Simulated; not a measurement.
# SeMn, r2SCAN0: a self-consistent calculation at fixed positions

Program: an electronic-structure code (development build), plane waves with its own PAW datasets. The cell is strained, with displaced atoms. It was generated, and needn't be a real material.

## Input

Lengths are in Å, energies in eV and positions fractional. Keys for the starting density, mixing and convergence are left out.

```yaml
crystal:
  lattice:
    - [-0.032981, 2.706135, 2.645932]
    - [2.615853, -0.004368, 2.617319]
    - [2.633327, 2.694996, -0.021842]
  atoms:
    - { symbol: Se, position: [0.476781, 0.530727, 0.49332] }
    - { symbol: Mn, position: [0.0513, 0.958209, 0.019994], spin: 4.5 }
kpoints:
  mp_grid: { grid: [6, 6, 6], shift: [0, 0, 0] }
magnetization:
  spin_polarized: true
scf:
  occupations: { method: fermi_dirac, width: 0.0573 }
hamiltonian:
  pseudopotentials: { kind: paw }
  xc: r2scan0
basis:
  ecutwfc: 500
```

## Result

- Free energy: -9382.2243 eV per cell, -4691.1122 eV per atom (its zero depends on the PAW datasets)
- Energy extrapolated to zero smearing: -9382.2243 eV per cell
- Valence electrons: 31
- k-points at the start of the run: 112
- Spin: collinear
- Total spin moment of the cell: about 5.0 μB

Electrons near each atom are the smooth valence density's integral over a sphere (radii in Å: Se 1.40, Mn 1.40). The spheres may overlap, only waves up to 11 Å⁻¹ are summed, and the values aren't ionic charges. The spin moments are the program's own, from other spheres that don't overlap.

| Atom | Electrons | Spin moment, μB |
|---|---|---|
| Se 1 | 15.40 | 0.11 |
| Mn 2 | 13.99 | 4.42 |

Long-wave Fourier components of the smooth valence density, as its integral over the cell times exp(-iG·r), in electrons:

| h k l | d, Å | Re | Im |
|---|---|---|---|
| 1 0 0 | 3.102 | -1.14 | -5.00 |
| 0 0 1 | 3.085 | -0.78 | -1.79 |
| 0 1 0 | 3.057 | -0.84 | 4.88 |
| 1 1 1 | 3.050 | -0.87 | -1.88 |
| 1 0 1 | 2.703 | 18.7 | -2.31 |
| 1 1 0 | 2.642 | 19.5 | -1.04 |
| 0 1 1 | 2.641 | 19.3 | -0.20 |
| 1 -1 0 | 1.894 | 12.9 | -1.55 |
| 2 1 1 | 1.892 | 13.5 | -2.47 |
| 0 1 -1 | 1.887 | 13.7 | 1.02 |
| 1 0 -1 | 1.886 | 14.3 | -0.65 |
| 1 1 2 | 1.883 | 14.1 | -1.92 |
| 1 2 1 | 1.850 | 14.0 | -0.86 |
| 2 0 1 | 1.629 | -1.49 | -6.21 |

This state isn't known to be the ground state.
